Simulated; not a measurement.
# IrSiCu2S4, r2SCAN: a self-consistent calculation at fixed positions

Program: an electronic-structure code (development build), plane waves with its own PAW datasets. The cell is a known structure type with other elements put in, then strained and with its atoms displaced. It was generated, and needn't be a real material.

## Input

Lengths are in Å, energies in eV and positions fractional. Keys for the starting density, mixing and convergence are left out.

```yaml
crystal:
  lattice:
    - [-0.081376, 5.288276, -0.019893]
    - [5.408774, -0.081376, -0.018446]
    - [2.681772, 2.622941, -5.183779]
  atoms:
    - { symbol: Ir, position: [0.996768, 0.997066, 0.999126] }
    - { symbol: Si, position: [0.502167, 0.507508, 0.993524] }
    - { symbol: Cu, position: [0.752521, 0.237758, 0.502181] }
    - { symbol: Cu, position: [0.248755, 0.745615, 0.501117] }
    - { symbol: S, position: [0.397317, 0.38861, 0.758013] }
    - { symbol: S, position: [0.605875, 0.148826, 0.241008] }
    - { symbol: S, position: [0.85397, 0.846896, 0.757315] }
    - { symbol: S, position: [0.155659, 0.601549, 0.245702] }
kpoints:
  mp_grid: { grid: [4, 4, 4], shift: [0.0, 0.5, 0.5] }
magnetization:
  spin_polarized: false
scf:
  occupations: { method: fermi_dirac }
  lower_state_search: "off"
hamiltonian:
  pseudopotentials: { kind: paw }
  xc: r2scan
basis:
  ecutwfc: 500
```

## Result

- Free energy: -29475.5310 eV per cell, -3684.4414 eV per atom (its zero depends on the PAW datasets)
- Energy extrapolated to zero smearing: -29475.4564 eV per cell
- Valence electrons: 83
- k-points at the start of the run: 32
- Spin: not polarised

Electrons near each atom are the smooth valence density's integral over a sphere (radii in Å: Ir 1.40, Si 1.40, Cu 1.40, S 1.32). The spheres may overlap, only waves up to 11 Å⁻¹ are summed, and the values aren't ionic charges.

| Atom | Electrons |
|---|---|
| Ir 1 | 15.91 |
| Si 2 | 4.14 |
| Cu 3 | 18.66 |
| Cu 4 | 18.69 |
| S 5 | 5.58 |
| S 6 | 5.54 |
| S 7 | 5.65 |
| S 8 | 5.56 |

Long-wave Fourier components of the smooth valence density, as its integral over the cell times exp(-iG·r), in electrons:

| h k l | d, Å | Re | Im |
|---|---|---|---|
| 0 0 1 | 5.164 | -17.0 | 0.52 |
| 0 1 1 | 4.804 | 8.91 | 0.28 |
| 0 1 0 | 4.776 | 10.4 | 0.25 |
| 1 0 1 | 4.721 | 8.80 | 0.54 |
| 1 0 0 | 4.691 | 9.82 | 0.22 |
| 1 -1 0 | 3.839 | -17.8 | 1.77 |
| 1 1 1 | 3.724 | -18.0 | -0.63 |
| 1 -1 1 | 3.082 | 41.1 | 8.76 |
| 1 -1 -1 | 3.080 | 40.3 | -12.0 |
| 1 1 2 | 3.035 | 40.3 | -9.02 |
| 1 1 0 | 3.006 | 40.0 | 11.9 |
| 0 1 2 | 2.913 | 10.2 | 0.23 |
| 1 0 2 | 2.895 | 10.3 | 0.37 |
| 0 1 -1 | 2.895 | 8.86 | 0.05 |

This state isn't known to be the ground state.
